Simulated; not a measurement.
# Eu2Ho2Au4SnY, PBE: a self-consistent calculation at fixed positions

Program: an electronic-structure code (development build), plane waves with its own PAW datasets. The cell is a stack of two films. It was generated, and needn't be a real material.

## Input

Lengths are in Å, energies in eV and positions fractional. Keys for the starting density, mixing and convergence are left out.

```yaml
crystal:
  lattice:
    - [5.037884, -0.041093, 0.090592]
    - [-2.483354, -4.3281, -0.051955]
    - [0.231651, 0.019663, 12.689609]
  atoms:
    - { symbol: Eu, position: [0.126261, 0.77573, 0.075731] }
    - { symbol: Eu, position: [0.770668, 0.13658, 0.403237] }
    - { symbol: Ho, position: [0.415598, 0.423924, 0.24482] }
    - { symbol: Ho, position: [0.072005, 0.72414, 0.57488] }
    - { symbol: Au, position: [0.80773, 0.167609, 0.177789] }
    - { symbol: Au, position: [0.39579, 0.409429, 0.47428] }
    - { symbol: Sn, position: [0.626223, 0.550185, 0.75409] }
    - { symbol: Au, position: [0.951256, 0.266531, 0.707117] }
    - { symbol: Au, position: [0.294435, 0.844402, 0.828676] }
    - { symbol: "Y", position: [0.985417, 0.19263, 0.920458] }
kpoints:
  mp_grid: { grid: [4, 4, 2], shift: [0.5, 0.5, 0.0] }
magnetization:
  spin_polarized: false
scf:
  occupations: { method: fermi_dirac }
  lower_state_search: "off"
hamiltonian:
  pseudopotentials: { kind: paw }
  xc: pbe
basis:
  ecutwfc: 420
```

## Result

- Free energy: -102627.7979 eV per cell, -10262.7798 eV per atom (its zero depends on the PAW datasets)
- Energy extrapolated to zero smearing: -102626.2193 eV per cell
- Valence electrons: 177
- k-points at the start of the run: 16
- Spin: not polarised

Electrons near each atom are the smooth valence density's integral over a sphere (radii in Å: Eu 1.40, Ho 1.40, Au 1.40, Sn 1.40, Y 1.40). The spheres may overlap, only waves up to 11 Å⁻¹ are summed, and the values aren't ionic charges.

| Atom | Electrons |
|---|---|
| Eu 1 | 14.78 |
| Eu 2 | 14.82 |
| Ho 3 | 18.99 |
| Ho 4 | 19.01 |
| Au 5 | 17.95 |
| Au 6 | 17.91 |
| Sn 7 | 12.24 |
| Au 8 | 17.94 |
| Au 9 | 17.85 |
| Y 10 | 8.86 |

Long-wave Fourier components of the smooth valence density, as its integral over the cell times exp(-iG·r), in electrons:

| h k l | d, Å | Re | Im |
|---|---|---|---|
| 0 0 1 | 12.683 | -13.1 | 5.05 |
| 0 0 2 | 6.342 | -19.6 | -8.77 |
| 1 0 0 | 4.389 | 14.6 | -8.99 |
| 0 1 0 | 4.348 | -13.1 | -15.6 |
| 1 -1 0 | 4.327 | -12.2 | 10.6 |
| 0 0 3 | 4.228 | -31.1 | -9.99 |
| 1 0 1 | 4.186 | 16.3 | 15.2 |
| 1 -1 1 | 4.137 | -2.13 | -14.8 |
| 0 1 -1 | 4.118 | 42.4 | 9.34 |
| 1 0 -1 | 4.110 | -2.43 | -22.8 |
| 0 1 1 | 4.109 | -5.19 | 10.2 |
| 1 -1 -1 | 4.054 | -22.7 | 13.7 |
| 1 0 2 | 3.660 | 16.1 | -42.9 |
| 1 -1 2 | 3.630 | -16.6 | -7.09 |

This state isn't known to be the ground state.
